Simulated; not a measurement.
# TlNd3, PBE: a self-consistent calculation at fixed positions

Program: an electronic-structure code (development build), plane waves with its own PAW datasets. The cell matches entry 1538088 of the Crystallography Open Database, at 1.038 times its volume per atom.

## Input

Lengths are in Å, energies in eV and positions fractional. Keys for the starting density, mixing and convergence are left out.

```yaml
crystal:
  lattice:
    - [4.99602689, 0.0, 0.0]
    - [0.0, 4.99602689, 0.0]
    - [0.0, 0.0, 4.99602689]
  atoms:
    - { symbol: Tl, position: [0.0, 0.0, 0.0] }
    - { symbol: Nd, position: [0.0, 0.5, 0.5] }
    - { symbol: Nd, position: [0.5, 0.0, 0.5] }
    - { symbol: Nd, position: [0.5, 0.5, 0.0] }
kpoints:
  mp_grid: { grid: [4, 4, 4], shift: [0.0, 0.0, 0.0] }
magnetization:
  spin_polarized: true
scf:
  occupations: { method: fermi_dirac }
hamiltonian:
  pseudopotentials: { kind: paw }
  xc: pbe
basis:
  ecutwfc: 420
```

## Result

- Free energy: -33438.0976 eV per cell, -8359.5244 eV per atom (its zero depends on the PAW datasets)
- Energy extrapolated to zero smearing: -33437.9218 eV per cell
- Valence electrons: 55
- k-points at the start of the run: 36 (the crystal's symmetry wasn't imposed)
- Spin: collinear
- Total spin moment of the cell: about 11.8 μB

Electrons near each atom are the smooth valence density's integral over a sphere (radii in Å: Tl 1.40, Nd 1.40). The spheres may overlap, only waves up to 11 Å⁻¹ are summed, and the values aren't ionic charges. The spin moments are the program's own, from other spheres that don't overlap.

| Atom | Electrons | Spin moment, μB |
|---|---|---|
| Tl 1 | 11.37 | -0.05 |
| Nd 2 | 11.61 | 3.69 |
| Nd 3 | 11.61 | 3.69 |
| Nd 4 | 11.61 | 3.69 |

Long-wave Fourier components of the smooth valence density, as its integral over the cell times exp(-iG·r), in electrons:

| h k l | d, Å | Re | Im |
|---|---|---|---|
| 0 0 1 | 4.996 | -0.10 | 0.00 |
| 0 1 0 | 4.996 | -0.10 | 0.00 |
| 1 0 0 | 4.996 | -0.10 | 0.00 |
| 0 1 1 | 3.533 | 0.32 | 0.00 |
| 0 1 -1 | 3.533 | 0.32 | 0.00 |
| 1 0 1 | 3.533 | 0.32 | 0.00 |
| 1 0 -1 | 3.533 | 0.32 | 0.00 |
| 1 1 0 | 3.533 | 0.32 | 0.00 |
| 1 -1 0 | 3.533 | 0.32 | 0.00 |
| 1 1 1 | 2.885 | 25.3 | 0.00 |
| 1 1 -1 | 2.885 | 25.3 | 0.00 |
| 1 -1 1 | 2.885 | 25.3 | 0.00 |
| 1 -1 -1 | 2.885 | 25.3 | 0.00 |
| 0 0 2 | 2.498 | 20.7 | 0.00 |

This state isn't known to be the ground state. An open f shell has many self-consistent states, and a run often ends in a higher one.
